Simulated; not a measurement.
# H4O12Fe4, PBE +U: a self-consistent calculation at fixed positions

Program: an electronic-structure code (development build), plane waves with its own PAW datasets. The cell is a known structure type with other elements put in, at an estimated volume. It was generated, and needn't be a real material.

## Input

Lengths are in Å, energies in eV and positions fractional. Keys for the starting density, mixing and convergence are left out.

```yaml
crystal:
  lattice:
    - [2.36963792, 4.10433579, 0.0]
    - [7.10891578, -4.10433579, 0.0]
    - [0.0, 0.0, 4.00016983]
  atoms:
    - { symbol: H, position: [0.0, 0.3333, 0.75], spin: 0.0 }
    - { symbol: H, position: [0.5, 0.8333, 0.75], spin: 0.0 }
    - { symbol: H, position: [0.49995, 0.16665, 0.25], spin: 0.0 }
    - { symbol: H, position: [0.99995, 0.66665, 0.25], spin: 0.0 }
    - { symbol: O, position: [0.237, 0.921, 0.25], spin: 0.0 }
    - { symbol: O, position: [0.737, 0.421, 0.25], spin: 0.0 }
    - { symbol: O, position: [0.0, 0.842, 0.75], spin: 0.0 }
    - { symbol: O, position: [0.5, 0.342, 0.75], spin: 0.0 }
    - { symbol: O, position: [0.263, 0.421, 0.25], spin: 0.0 }
    - { symbol: O, position: [0.763, 0.921, 0.25], spin: 0.0 }
    - { symbol: O, position: [0.263, 0.579, 0.75], spin: 0.0 }
    - { symbol: O, position: [0.763, 0.079, 0.75], spin: 0.0 }
    - { symbol: O, position: [0.0, 0.158, 0.25], spin: 0.0 }
    - { symbol: O, position: [0.5, 0.658, 0.25], spin: 0.0 }
    - { symbol: O, position: [0.237, 0.079, 0.75], spin: 0.0 }
    - { symbol: O, position: [0.737, 0.579, 0.75], spin: 0.0 }
    - { symbol: Fe, position: [0.0, 0.0, 0.0], spin: 4.0 }
    - { symbol: Fe, position: [0.5, 0.5, 0.0], spin: 4.0 }
    - { symbol: Fe, position: [0.0, 0.0, 0.5], spin: 4.0 }
    - { symbol: Fe, position: [0.5, 0.5, 0.5], spin: 4.0 }
kpoints:
  mp_grid: { grid: [4, 3, 5], shift: [0.5, 0.0, 0.0] }
magnetization:
  spin_polarized: true
scf:
  occupations: { method: fermi_dirac, width: 0.1261 }
hamiltonian:
  pseudopotentials: { kind: paw }
  xc: pbe
  hubbard:
    projectors: all-electron-ortho-atomic
    sites: [{ species: Fe, l: d, u: 7.39, j: 0.58 }]
basis:
  ecutwfc: 420
```

## Result

- Free energy: -24720.9729 eV per cell, -1236.0486 eV per atom (its zero depends on the PAW datasets)
- Energy extrapolated to zero smearing: -24720.7699 eV per cell
- Valence electrons: 140
- k-points at the start of the run: 30 (the crystal's symmetry wasn't imposed)
- Spin: collinear
- Total spin moment of the cell: about -0.4 μB

Electrons near each atom are the smooth valence density's integral over a sphere (radii in Å: H 0.66, O 0.95, Fe 1.40). The spheres may overlap, only waves up to 11 Å⁻¹ are summed, and the values aren't ionic charges. The spin moments are the program's own, from other spheres that don't overlap.

| Atom | Electrons | Spin moment, μB |
|---|---|---|
| H 1 | 0.35 | -0.42 |
| H 2 | 0.35 | -0.42 |
| H 3 | 0.35 | -0.42 |
| H 4 | 0.35 | -0.42 |
| O 5 | 5.91 | 0.13 |
| O 6 | 5.91 | 0.13 |
| O 7 | 5.91 | 0.12 |
| O 8 | 5.91 | 0.12 |
| O 9 | 5.91 | 0.13 |
| O 10 | 5.91 | 0.13 |
| O 11 | 5.91 | 0.13 |
| O 12 | 5.91 | 0.13 |
| O 13 | 5.91 | 0.12 |
| O 14 | 5.91 | 0.12 |
| O 15 | 5.91 | 0.13 |
| O 16 | 5.91 | 0.13 |
| Fe 17 | 22.38 | 1.71 |
| Fe 18 | 22.33 | -1.90 |
| Fe 19 | 22.33 | -1.90 |
| Fe 20 | 22.38 | 1.71 |

Long-wave Fourier components of the smooth valence density, as its integral over the cell times exp(-iG·r), in electrons:

| h k l | d, Å | Re | Im |
|---|---|---|---|
| 1 -1 0 | 4.104 | 64.4 | 0.00 |
| 0 2 0 | 4.104 | 64.4 | 0.00 |
| 1 1 0 | 4.104 | 64.4 | 0.00 |
| 0 1 1 | 3.596 | 0.07 | 0.00 |
| 0 1 -1 | 3.596 | 0.07 | 0.00 |
| 1 0 1 | 3.057 | 0.07 | 0.00 |
| 1 0 -1 | 3.057 | 0.07 | 0.00 |
| 1 -1 1 | 2.865 | 11.6 | 0.00 |
| 1 -1 -1 | 2.865 | -11.6 | 0.00 |
| 0 2 1 | 2.865 | 11.6 | 0.00 |
| 0 2 -1 | 2.865 | -11.6 | 0.00 |
| 1 1 1 | 2.865 | -11.6 | 0.00 |
| 1 1 -1 | 2.865 | 11.6 | 0.00 |
| 1 -2 1 | 2.452 | 0.06 | 0.00 |

This state isn't known to be the ground state.
